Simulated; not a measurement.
# Zr4H2S2, a composed functional: a self-consistent calculation at fixed positions

Program: an electronic-structure code (development build), plane waves with its own PAW datasets. The cell is a known structure type with other elements put in, at an estimated volume. It was generated, and needn't be a real material.

## Input

Lengths are in Å, energies in eV and positions fractional. Keys for the starting density, mixing and convergence are left out.

```yaml
crystal:
  lattice:
    - [1.68914, 2.925674, 0.0]
    - [-1.68914, 2.925674, 0.0]
    - [0.0, 0.0, 12.046813]
  atoms:
    - { symbol: Zr, position: [0.33333, 0.33334, 0.099] }
    - { symbol: Zr, position: [0.66666, 0.66667, 0.599] }
    - { symbol: Zr, position: [0.33333, 0.33334, 0.401] }
    - { symbol: Zr, position: [0.66667, 0.66667, 0.901] }
    - { symbol: H, position: [0.0, 0.0, 0.0] }
    - { symbol: H, position: [0.0, 0.0, 0.5] }
    - { symbol: S, position: [0.66667, 0.66666, 0.25] }
    - { symbol: S, position: [0.33334, 0.33333, 0.75] }
kpoints:
  mp_grid: { grid: [4, 4, 1], shift: [0, 0, 0] }
magnetization:
  spin_polarized: false
scf:
  occupations: { method: fermi_dirac, width: 0.0156 }
hamiltonian:
  pseudopotentials: { kind: paw }
  xc:
    exchange: hjs_pbesol
    correlation: pbesol
    exx: { coeff: 0.187, omega: 0.174 }
basis:
  ecutwfc: 420
```

## Result

The hybrid ran on the mesh above. Its free energy and density were then corrected to a 6×6×2 mesh, by adding the change that a PBEsol run showed between the two meshes.

- Free energy: -18384.9420 eV per cell, -2298.1178 eV per atom (its zero depends on the PAW datasets)
- Valence electrons: 62
- k-points at the start of the run: 4
- Spin: not polarised

Electrons near each atom are the smooth valence density's integral over a sphere (radii in Å: Zr 1.40, H 0.66, S 1.32). The spheres may overlap, only waves up to 11 Å⁻¹ are summed, and the values aren't ionic charges.

| Atom | Electrons |
|---|---|
| Zr 1 | 10.12 |
| Zr 2 | 10.12 |
| Zr 3 | 10.12 |
| Zr 4 | 10.12 |
| H 5 | 0.65 |
| H 6 | 0.65 |
| S 7 | 5.56 |
| S 8 | 5.56 |

Long-wave Fourier components of the smooth valence density, as its integral over the cell times exp(-iG·r), in electrons:

| h k l | d, Å | Re | Im |
|---|---|---|---|
| 0 0 2 | 6.023 | 4.68 | 0.00 |
| 0 0 4 | 3.012 | -12.0 | 0.00 |
| 1 1 0 | 2.926 | -12.8 | 0.00 |
| 0 1 0 | 2.926 | -12.8 | 0.00 |
| 1 0 0 | 2.926 | -12.8 | 0.00 |
| 1 1 1 | 2.843 | 7.00 | 0.00 |
| 1 1 -1 | 2.843 | -7.00 | 0.00 |
| 0 1 1 | 2.843 | -7.00 | 0.00 |
| 0 1 -1 | 2.843 | 7.00 | 0.00 |
| 1 0 1 | 2.843 | -7.00 | 0.00 |
| 1 0 -1 | 2.843 | 7.00 | 0.00 |
| 1 1 2 | 2.632 | -0.14 | 0.00 |
| 1 1 -2 | 2.632 | -0.14 | 0.00 |
| 0 1 2 | 2.632 | -0.14 | 0.00 |

This state isn't known to be the ground state.
